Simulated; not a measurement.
# TlCl, r2SCAN: a self-consistent calculation at fixed positions

Program: an electronic-structure code (development build), plane waves with its own PAW datasets. The cell matches entry 1011364 of the Crystallography Open Database, at 0.961 times its volume per atom.

## Input

Lengths are in Å, energies in eV and positions fractional. Keys for the starting density, mixing and convergence are left out.

```yaml
crystal:
  lattice:
    - [3.77911294, 0.0, 0.0]
    - [0.0, 3.77911294, 0.0]
    - [0.0, 0.0, 3.77911294]
  atoms:
    - { symbol: Tl, position: [0.0, 0.0, 0.0] }
    - { symbol: Cl, position: [0.5, 0.5, 0.5] }
kpoints:
  mp_grid: { grid: [5, 5, 5], shift: [0.0, 0.0, 0.0] }
magnetization:
  spin_polarized: false
scf:
  occupations: { method: fermi_dirac }
  lower_state_search: "off"
hamiltonian:
  pseudopotentials: { kind: paw }
  xc: r2scan
basis:
  ecutwfc: 500
```

## Result

- Free energy: -12544.4444 eV per cell, -6272.2222 eV per atom (its zero depends on the PAW datasets)
- Energy extrapolated to zero smearing: -12544.4444 eV per cell
- Valence electrons: 20
- k-points at the start of the run: 10
- Spin: not polarised

Electrons near each atom are the smooth valence density's integral over a sphere (radii in Å: Tl 1.40, Cl 1.28). The spheres may overlap, only waves up to 11 Å⁻¹ are summed, and the values aren't ionic charges.

| Atom | Electrons |
|---|---|
| Tl 1 | 11.14 |
| Cl 2 | 6.19 |

Long-wave Fourier components of the smooth valence density, as its integral over the cell times exp(-iG·r), in electrons:

| h k l | d, Å | Re | Im |
|---|---|---|---|
| 0 0 1 | 3.779 | 3.85 | 0.00 |
| 0 1 0 | 3.779 | 3.85 | 0.00 |
| 1 0 0 | 3.779 | 3.85 | 0.00 |
| 0 1 1 | 2.672 | 9.01 | 0.00 |
| 0 1 -1 | 2.672 | 9.01 | 0.00 |
| 1 0 1 | 2.672 | 9.01 | 0.00 |
| 1 0 -1 | 2.672 | 9.01 | 0.00 |
| 1 1 0 | 2.672 | 9.01 | 0.00 |
| 1 -1 0 | 2.672 | 9.01 | 0.00 |
| 1 1 1 | 2.182 | 2.77 | 0.00 |
| 1 1 -1 | 2.182 | 2.77 | 0.00 |
| 1 -1 1 | 2.182 | 2.77 | 0.00 |
| 1 -1 -1 | 2.182 | 2.77 | 0.00 |
| 0 0 2 | 1.890 | 4.52 | 0.00 |

This state isn't known to be the ground state.
